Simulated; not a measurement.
# TiNaRb2F6, PBE +U: a self-consistent calculation at fixed positions

Program: an electronic-structure code (development build), plane waves with its own PAW datasets. The cell is a known structure type with other elements put in, at an estimated volume. It was generated, and needn't be a real material.

## Input

Lengths are in Å, energies in eV and positions fractional. Keys for the starting density, mixing and convergence are left out.

```yaml
crystal:
  lattice:
    - [0.0, 4.26025428, 4.26025428]
    - [4.26025428, 0.0, 4.26025428]
    - [4.26025428, 4.26025428, 0.0]
  symmetry: { detect: false, time_reversal: true }
  atoms:
    - { symbol: Ti, position: [0.0, 0.0, 0.0], spin: 1.0 }
    - { symbol: Na, position: [0.5, 0.5, 0.5] }
    - { symbol: Rb, position: [0.25, 0.25, 0.25] }
    - { symbol: Rb, position: [0.75, 0.75, 0.75] }
    - { symbol: F, position: [0.771110578, 0.228889422, 0.228889422] }
    - { symbol: F, position: [0.228889422, 0.771110578, 0.771110578] }
    - { symbol: F, position: [0.228889422, 0.771110578, 0.228889422] }
    - { symbol: F, position: [0.771110578, 0.228889422, 0.771110578] }
    - { symbol: F, position: [0.228889422, 0.228889422, 0.771110578] }
    - { symbol: F, position: [0.771110578, 0.771110578, 0.228889422] }
kpoints:
  mp_grid: { grid: [4, 4, 4], shift: [0.0, 0.0, 0.0] }
magnetization:
  spin_polarized: true
scf:
  occupations: { method: fermi_dirac, width: 0.0901 }
hamiltonian:
  pseudopotentials: { kind: paw }
  xc: pbe
  hubbard:
    projectors: all-electron-ortho-atomic
    sites: [{ species: Ti, l: d, u_eff: 3.48 }]
basis:
  ecutwfc: 420
```

## Result

- Free energy: -15382.8970 eV per cell, -1538.2897 eV per atom (its zero depends on the PAW datasets)
- Energy extrapolated to zero smearing: -15382.8970 eV per cell
- Valence electrons: 81
- k-points at the start of the run: 36
- Spin: collinear
- Total spin moment of the cell: about 1.0 μB

Electrons near each atom are the smooth valence density's integral over a sphere (radii in Å: Ti 1.40, Na 1.40, Rb 1.40, F 0.96). The spheres may overlap, only waves up to 11 Å⁻¹ are summed, and the values aren't ionic charges. The spin moments are the program's own, from other spheres that don't overlap.

| Atom | Electrons | Spin moment, μB |
|---|---|---|
| Ti 1 | 11.78 | 0.70 |
| Na 2 | 8.39 | 0.00 |
| Rb 3 | 7.46 | 0.00 |
| Rb 4 | 7.46 | 0.00 |
| F 5 | 6.75 | 0.00 |
| F 6 | 6.75 | 0.00 |
| F 7 | 6.75 | 0.00 |
| F 8 | 6.75 | 0.00 |
| F 9 | 6.75 | 0.01 |
| F 10 | 6.75 | 0.01 |

Eigenvalues of the Hubbard occupation matrices (spin up; spin down):

- Ti 1 3d: 0.10 0.10 0.18 0.19 0.99; 0.08 0.09 0.09 0.18 0.18

Long-wave Fourier components of the smooth valence density, as its integral over the cell times exp(-iG·r), in electrons:

| h k l | d, Å | Re | Im |
|---|---|---|---|
| 0 0 1 | 4.919 | 6.81 | 0.00 |
| 0 1 0 | 4.919 | 6.84 | 0.00 |
| 1 0 0 | 4.919 | 6.84 | 0.00 |
| 1 1 1 | 4.919 | 6.81 | 0.00 |
| 0 1 1 | 4.260 | 17.7 | 0.00 |
| 1 0 1 | 4.260 | 17.7 | 0.00 |
| 1 1 0 | 4.260 | 17.6 | 0.00 |
| 0 1 -1 | 3.013 | 11.9 | 0.00 |
| 1 0 -1 | 3.013 | 11.9 | 0.00 |
| 1 1 2 | 3.013 | 11.9 | 0.00 |
| 1 -1 0 | 3.013 | 12.1 | 0.00 |
| 1 2 1 | 3.013 | 11.9 | 0.00 |
| 2 1 1 | 3.013 | 11.9 | 0.00 |
| 0 1 2 | 2.569 | -1.16 | 0.00 |

This state isn't known to be the ground state.
